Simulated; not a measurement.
# Cs2Y2Cd2Se6S, PBE: a self-consistent calculation at fixed positions

Program: an electronic-structure code (development build), plane waves with its own PAW datasets. The cell is a crystal's, with a point defect. It was generated, and needn't be a real material.

## Input

Lengths are in Å, energies in eV and positions fractional. Keys for the starting density, mixing and convergence are left out.

```yaml
crystal:
  lattice:
    - [4.313861, -0.012534, 0.006787]
    - [2.180319, -8.058636, -0.132797]
    - [-0.017717, -0.190505, -11.249129]
  atoms:
    - { symbol: Cs, position: [0.757704, 0.530061, 0.742047] }
    - { symbol: Cs, position: [0.248672, 0.493272, 0.257607] }
    - { symbol: "Y", position: [0.077835, 0.994153, 0.02129] }
    - { symbol: "Y", position: [0.046217, 0.986338, 0.502545] }
    - { symbol: Cd, position: [0.396552, 0.092946, 0.758024] }
    - { symbol: Cd, position: [0.607524, 0.906181, 0.253713] }
    - { symbol: Se, position: [0.358615, 0.232396, 0.967047] }
    - { symbol: Se, position: [0.608892, 0.743472, 0.469787] }
    - { symbol: Se, position: [0.624106, 0.769045, 0.056907] }
    - { symbol: Se, position: [0.335816, 0.260145, 0.531935] }
    - { symbol: Se, position: [0.970743, 0.900798, 0.767192] }
    - { symbol: Se, position: [0.940292, 0.133841, 0.264129] }
    - { symbol: S, position: [0.798243, 0.280367, 0.050312] }
kpoints:
  mp_grid: { grid: [4, 3, 2], shift: [0.0, 0.0, 0.5] }
magnetization:
  spin_polarized: false
scf:
  occupations: { method: fermi_dirac }
  lower_state_search: "off"
hamiltonian:
  pseudopotentials: { kind: paw }
  xc: pbe
basis:
  ecutwfc: 420
```

## Result

- Free energy: -69277.2726 eV per cell, -5329.0210 eV per atom (its zero depends on the PAW datasets)
- Energy extrapolated to zero smearing: -69277.2611 eV per cell
- Valence electrons: 182
- k-points at the start of the run: 12
- Spin: not polarised

Electrons near each atom are the smooth valence density's integral over a sphere (radii in Å: Cs 1.40, Y 1.40, Cd 1.40, Se 1.40, S 1.32). The spheres may overlap, only waves up to 11 Å⁻¹ are summed, and the values aren't ionic charges.

| Atom | Electrons |
|---|---|
| Cs 1 | 6.68 |
| Cs 2 | 6.70 |
| Y 3 | 9.10 |
| Y 4 | 8.74 |
| Cd 5 | 18.78 |
| Cd 6 | 18.78 |
| Se 7 | 15.24 |
| Se 8 | 15.03 |
| Se 9 | 15.14 |
| Se 10 | 14.95 |
| Se 11 | 15.08 |
| Se 12 | 15.06 |
| S 13 | 5.54 |

Long-wave Fourier components of the smooth valence density, as its integral over the cell times exp(-iG·r), in electrons:

| h k l | d, Å | Re | Im |
|---|---|---|---|
| 0 0 1 | 11.244 | 4.52 | -5.12 |
| 0 1 0 | 8.049 | 58.7 | -5.35 |
| 0 1 1 | 6.652 | 16.7 | -3.47 |
| 0 1 -1 | 6.442 | -6.04 | -5.71 |
| 0 0 2 | 5.622 | -4.67 | -1.18 |
| 0 1 2 | 4.684 | -18.7 | 0.73 |
| 0 1 -2 | 4.537 | -23.2 | -6.98 |
| 1 1 0 | 4.173 | -35.5 | -6.66 |
| 1 0 0 | 4.161 | -20.0 | 2.00 |
| 0 2 0 | 4.024 | -16.3 | 2.03 |
| 1 1 1 | 3.919 | -11.6 | -4.20 |
| 1 0 -1 | 3.917 | -21.5 | 1.20 |
| 1 1 -1 | 3.905 | 12.1 | 4.86 |
| 1 0 1 | 3.887 | 22.2 | 4.52 |

This state isn't known to be the ground state.
